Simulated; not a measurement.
# BPN2H6, PBEsol: a self-consistent calculation at fixed positions

Program: an electronic-structure code (development build), plane waves with its own PAW datasets. The system is an isolated atom, molecule or cluster in a periodic box.

## Input

Lengths are in Å, energies in eV and positions fractional. Keys for the starting density, mixing and convergence are left out.

```yaml
crystal:
  lattice:
    - [12.202414, 0.0, 0.0]
    - [0.0, 14.265099, 0.0]
    - [0.0, 0.0, 12.496453]
  atoms:
    - { symbol: B, position: [0.499125685, 0.41279392, 0.523261912] }
    - { symbol: P, position: [0.396272382, 0.517522668, 0.50658738] }
    - { symbol: "N", position: [0.485658533, 0.59198768, 0.440556983] }
    - { symbol: "N", position: [0.564112378, 0.626563686, 0.511606979] }
    - { symbol: H, position: [0.466180462, 0.338972729, 0.549724784] }
    - { symbol: H, position: [0.591574351, 0.427112191, 0.507617405] }
    - { symbol: H, position: [0.408705265, 0.551292871, 0.613051824] }
    - { symbol: H, position: [0.529575708, 0.551469907, 0.386948176] }
    - { symbol: H, position: [0.525919299, 0.661027271, 0.571542054] }
    - { symbol: H, position: [0.603727618, 0.571544786, 0.54445321] }
kpoints:
  mp_grid: { grid: [1, 1, 1], shift: [0.0, 0.0, 0.0] }
magnetization:
  spin_polarized: false
scf:
  occupations: { method: fermi_dirac }
  lower_state_search: "off"
hamiltonian:
  pseudopotentials: { kind: paw }
  xc: pbesol
basis:
  ecutwfc: 420
```

## Result

- Free energy: -1741.6155 eV per cell, -174.1615 eV per atom (its zero depends on the PAW datasets)
- Energy extrapolated to zero smearing: -1741.6153 eV per cell
- Valence electrons: 24
- k-points at the start of the run: 1
- Spin: not polarised

Electrons near each atom are the smooth valence density's integral over a sphere (radii in Å: B 1.15, P 1.39, N 1.02, H 0.66). The spheres may overlap, only waves up to 11 Å⁻¹ are summed, and the values aren't ionic charges.

| Atom | Electrons |
|---|---|
| B 1 | 3.13 |
| P 2 | 5.32 |
| N 3 | 5.47 |
| N 4 | 5.57 |
| H 5 | 0.79 |
| H 6 | 0.80 |
| H 7 | 0.72 |
| H 8 | 0.93 |
| H 9 | 0.98 |
| H 10 | 0.99 |

Long-wave Fourier components of the smooth valence density, as its integral over the cell times exp(-iG·r), in electrons:

| h k l | d, Å | Re | Im |
|---|---|---|---|
| 0 1 0 | 14.265 | -19.3 | 5.87 |
| 0 0 1 | 12.496 | -22.2 | 0.11 |
| 1 0 0 | 12.202 | -21.1 | -0.70 |
| 0 1 1 | 9.400 | 18.7 | -5.29 |
| 0 1 -1 | 9.400 | 17.0 | -5.43 |
| 1 1 0 | 9.273 | 15.8 | -4.04 |
| 1 -1 0 | 9.273 | 17.9 | 6.45 |
| 1 0 1 | 8.730 | 19.5 | 0.58 |
| 1 0 -1 | 8.730 | 19.4 | 0.40 |
| 1 1 1 | 7.447 | -15.4 | 3.34 |
| 1 1 -1 | 7.447 | -13.5 | 4.23 |
| 1 -1 1 | 7.447 | -15.8 | -5.82 |
| 1 -1 -1 | 7.447 | -17.4 | -5.74 |
| 0 2 0 | 7.133 | 8.60 | -8.59 |

This state isn't known to be the ground state.
